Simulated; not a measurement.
# Ba4Zn4As6, r2SCAN: a self-consistent calculation at fixed positions

Program: an electronic-structure code (development build), plane waves with its own PAW datasets. The cell is a known structure type with other elements put in, at an estimated volume. It was generated, and needn't be a real material.

## Input

Lengths are in Å, energies in eV and positions fractional. Keys for the starting density, mixing and convergence are left out.

```yaml
crystal:
  lattice:
    - [0.0, 4.389705, 0.0]
    - [8.322718, -2.194853, 0.0]
    - [-1.060987, 2.194853, -9.896139]
  atoms:
    - { symbol: Ba, position: [0.26694, 0.86979, 0.33591] }
    - { symbol: Ba, position: [0.73306, 0.13021, 0.66409] }
    - { symbol: Ba, position: [0.39248, 0.73675, 0.95179] }
    - { symbol: Ba, position: [0.60752, 0.26325, 0.04821] }
    - { symbol: Zn, position: [0.03802, 0.76172, 0.68568] }
    - { symbol: Zn, position: [0.96198, 0.23828, 0.31432] }
    - { symbol: Zn, position: [0.4113, 0.4737, 0.6511] }
    - { symbol: Zn, position: [0.5887, 0.5263, 0.3489] }
    - { symbol: As, position: [0.07517, 0.02567, 0.87533] }
    - { symbol: As, position: [0.92483, 0.97433, 0.12467] }
    - { symbol: As, position: [0.15194, 0.50662, 0.20274] }
    - { symbol: As, position: [0.84806, 0.49338, 0.79726] }
    - { symbol: As, position: [0.3892, 0.23654, 0.45814] }
    - { symbol: As, position: [0.6108, 0.76346, 0.54186] }
kpoints:
  mp_grid: { grid: [4, 2, 2], shift: [0.0, 0.5, 0.5] }
magnetization:
  spin_polarized: false
scf:
  occupations: { method: fermi_dirac }
  lower_state_search: "off"
hamiltonian:
  pseudopotentials: { kind: paw }
  xc: r2scan
basis:
  ecutwfc: 500
```

## Result

- Free energy: -66360.9778 eV per cell, -4740.0698 eV per atom (its zero depends on the PAW datasets)
- Energy extrapolated to zero smearing: -66360.9690 eV per cell
- Valence electrons: 178
- k-points at the start of the run: 8
- Spin: not polarised

Electrons near each atom are the smooth valence density's integral over a sphere (radii in Å: Ba 1.40, Zn 1.40, As 1.40). The spheres may overlap, only waves up to 11 Å⁻¹ are summed, and the values aren't ionic charges.

| Atom | Electrons |
|---|---|
| Ba 1 | 7.44 |
| Ba 2 | 7.44 |
| Ba 3 | 7.38 |
| Ba 4 | 7.38 |
| Zn 5 | 11.17 |
| Zn 6 | 11.17 |
| Zn 7 | 11.14 |
| Zn 8 | 11.14 |
| As 9 | 14.11 |
| As 10 | 14.11 |
| As 11 | 14.19 |
| As 12 | 14.19 |
| As 13 | 14.18 |
| As 14 | 14.18 |

Long-wave Fourier components of the smooth valence density, as its integral over the cell times exp(-iG·r), in electrons:

| h k l | d, Å | Re | Im |
|---|---|---|---|
| 0 0 1 | 9.896 | -13.6 | 0.00 |
| 0 1 0 | 8.275 | -8.54 | 0.00 |
| 0 1 -1 | 6.710 | 29.3 | 0.00 |
| 0 1 1 | 6.039 | -0.67 | 0.00 |
| 0 0 2 | 4.948 | -15.4 | 0.00 |
| 0 1 -2 | 4.461 | 9.15 | 0.00 |
| 1 0 0 | 4.172 | 9.67 | 0.00 |
| 1 -1 1 | 4.172 | 9.67 | 0.00 |
| 0 2 0 | 4.138 | 11.0 | 0.00 |
| 1 0 1 | 4.126 | 22.0 | 0.00 |
| 1 -1 0 | 4.126 | 22.0 | 0.00 |
| 0 1 2 | 4.060 | 37.1 | 0.00 |
| 0 2 -1 | 3.971 | 28.9 | 0.00 |
| 0 2 1 | 3.680 | 35.5 | 0.00 |

This state isn't known to be the ground state.
